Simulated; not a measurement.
# F8Ba2Cu2, a composed functional: a self-consistent calculation at fixed positions

Program: an electronic-structure code (development build), plane waves with its own PAW datasets. The cell is a slab in vacuum. It was generated, and needn't be a real material.

## Input

Lengths are in Å, energies in eV and positions fractional. Keys for the starting density, mixing and convergence are left out.

```yaml
crystal:
  lattice:
    - [9.422967, 0.0, 0.0]
    - [-2.390772, -6.895363, 0.0]
    - [0.0, 0.0, 10.647288]
  atoms:
    - { symbol: F, position: [0.191358, 0.290435, 0.060079] }
    - { symbol: F, position: [0.888647, 0.463875, 0.037076] }
    - { symbol: F, position: [0.165186, 0.654197, 0.149369] }
    - { symbol: F, position: [0.00904, 0.892497, 0.049965] }
    - { symbol: F, position: [0.423249, 0.699058, 0.034086] }
    - { symbol: F, position: [0.800236, 0.753409, 0.213018] }
    - { symbol: F, position: [0.501281, 0.44865, 0.187697] }
    - { symbol: F, position: [0.713214, 0.02542, 0.060083] }
    - { symbol: Ba, position: [0.935831, 0.161928, 0.22661] }
    - { symbol: Ba, position: [0.405265, 0.049254, 0.142042] }
    - { symbol: Cu, position: [0.339709, 0.54154, 0.1727] }
    - { symbol: Cu, position: [0.982938, 0.696607, 0.187875] }
kpoints:
  mp_grid: { grid: [2, 3, 1], shift: [0.5, 0.0, 0.0] }
magnetization:
  spin_polarized: false
scf:
  occupations: { method: gaussian, width: 0.0166 }
  lower_state_search: "off"
hamiltonian:
  pseudopotentials: { kind: paw }
  xc: { exchange: { pbe: 0.13, rpbe: 0.87 }, correlation: pbe }
basis:
  ecutwfc: 420
```

## Result

- Free energy: -31657.5996 eV per cell, -2638.1333 eV per atom (its zero depends on the PAW datasets)
- Energy extrapolated to zero smearing: -31657.5992 eV per cell
- Valence electrons: 114
- k-points at the start of the run: 3
- Spin: not polarised

Electrons near each atom are the smooth valence density's integral over a sphere (radii in Å: F 0.96, Ba 1.40, Cu 1.40). The spheres may overlap, only waves up to 11 Å⁻¹ are summed, and the values aren't ionic charges.

| Atom | Electrons |
|---|---|
| F 1 | 6.61 |
| F 2 | 6.54 |
| F 3 | 6.67 |
| F 4 | 6.60 |
| F 5 | 6.64 |
| F 6 | 6.62 |
| F 7 | 6.66 |
| F 8 | 6.59 |
| Ba 9 | 7.26 |
| Ba 10 | 7.24 |
| Cu 11 | 18.67 |
| Cu 12 | 18.60 |

Long-wave Fourier components of the smooth valence density, as the integral over the cell of the density times exp(-iG·r), in electrons:

| h k l | d, Å | Re | Im |
|---|---|---|---|
| 0 0 1 | 10.647 | 64.7 | -77.6 |
| 1 0 0 | 8.903 | 14.9 | -12.6 |
| 0 1 0 | 6.895 | -20.7 | 24.6 |
| 1 0 1 | 6.830 | -3.73 | -19.9 |
| 1 0 -1 | 6.830 | 15.8 | 1.53 |
| 1 -1 0 | 6.597 | 5.15 | 6.99 |
| 0 1 1 | 5.788 | 11.4 | 30.4 |
| 0 1 -1 | 5.788 | -28.9 | -6.99 |
| 1 -1 1 | 5.608 | -0.03 | 0.21 |
| 1 -1 -1 | 5.608 | -2.06 | 13.4 |
| 0 0 2 | 5.324 | -14.9 | -67.2 |
| 1 1 0 | 4.750 | 6.20 | 31.0 |
| 1 0 2 | 4.569 | -18.7 | -2.43 |
| 1 0 -2 | 4.569 | 10.8 | 6.92 |

This state isn't known to be the ground state.
